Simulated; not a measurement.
# TiO, a composed functional: a self-consistent calculation at fixed positions

Program: an electronic-structure code (development build), plane waves with its own PAW datasets. The cell is a known structure type with other elements put in, then strained and with its atoms displaced. It was generated, and needn't be a real material.

## Input

Lengths are in Å, energies in eV and positions fractional. Keys for the starting density, mixing and convergence are left out.

```yaml
crystal:
  lattice:
    - [0.016442, 2.174861, 2.250598]
    - [2.29687, -0.006365, 2.273406]
    - [2.270069, 2.170868, 0.020435]
  atoms:
    - { symbol: Ti, position: [0.026277, 0.015773, 0.023176] }
    - { symbol: O, position: [0.455703, 0.506568, 0.54714] }
kpoints:
  mp_grid: { grid: [7, 7, 7], shift: [0.0, 0.5, 0.5] }
magnetization:
  spin_polarized: false
scf:
  occupations: { method: fermi_dirac }
  lower_state_search: "off"
hamiltonian:
  pseudopotentials: { kind: paw }
  xc: { exchange: { slater: 0.58, pbe: 0.42 }, correlation: pbe }
basis:
  ecutwfc: 420
```

## Result

- Free energy: -3015.4458 eV per cell, -1507.7229 eV per atom (its zero depends on the PAW datasets)
- Energy extrapolated to zero smearing: -3015.4174 eV per cell
- Valence electrons: 18
- k-points at the start of the run: 172
- Spin: not polarised

Electrons near each atom are the smooth valence density's integral over a sphere (radii in Å: Ti 1.40, O 0.95). The spheres may overlap, only waves up to 11 Å⁻¹ are summed, and the values aren't ionic charges.

| Atom | Electrons |
|---|---|
| Ti 1 | 11.11 |
| O 2 | 5.65 |

Long-wave Fourier components of the smooth valence density, as its integral over the cell times exp(-iG·r), in electrons:

| h k l | d, Å | Re | Im |
|---|---|---|---|
| 0 1 0 | 2.599 | 2.48 | -0.48 |
| 1 1 1 | 2.590 | 1.95 | -2.36 |
| 1 0 0 | 2.566 | 2.52 | -2.16 |
| 0 0 1 | 2.559 | 2.56 | 0.23 |
| 0 1 1 | 2.275 | 8.76 | -2.52 |
| 1 1 0 | 2.252 | 8.72 | -0.66 |
| 1 0 1 | 2.176 | 8.38 | -1.69 |
| 1 2 1 | 1.616 | 5.12 | -1.90 |
| 1 0 -1 | 1.585 | 5.04 | 1.04 |
| 1 -1 0 | 1.576 | 5.19 | 0.41 |
| 1 1 2 | 1.569 | 4.63 | -2.41 |
| 0 1 -1 | 1.565 | 5.14 | 0.65 |
| 2 1 1 | 1.564 | 4.63 | -1.33 |
| 0 2 1 | 1.374 | 0.97 | -0.30 |

This state isn't known to be the ground state.
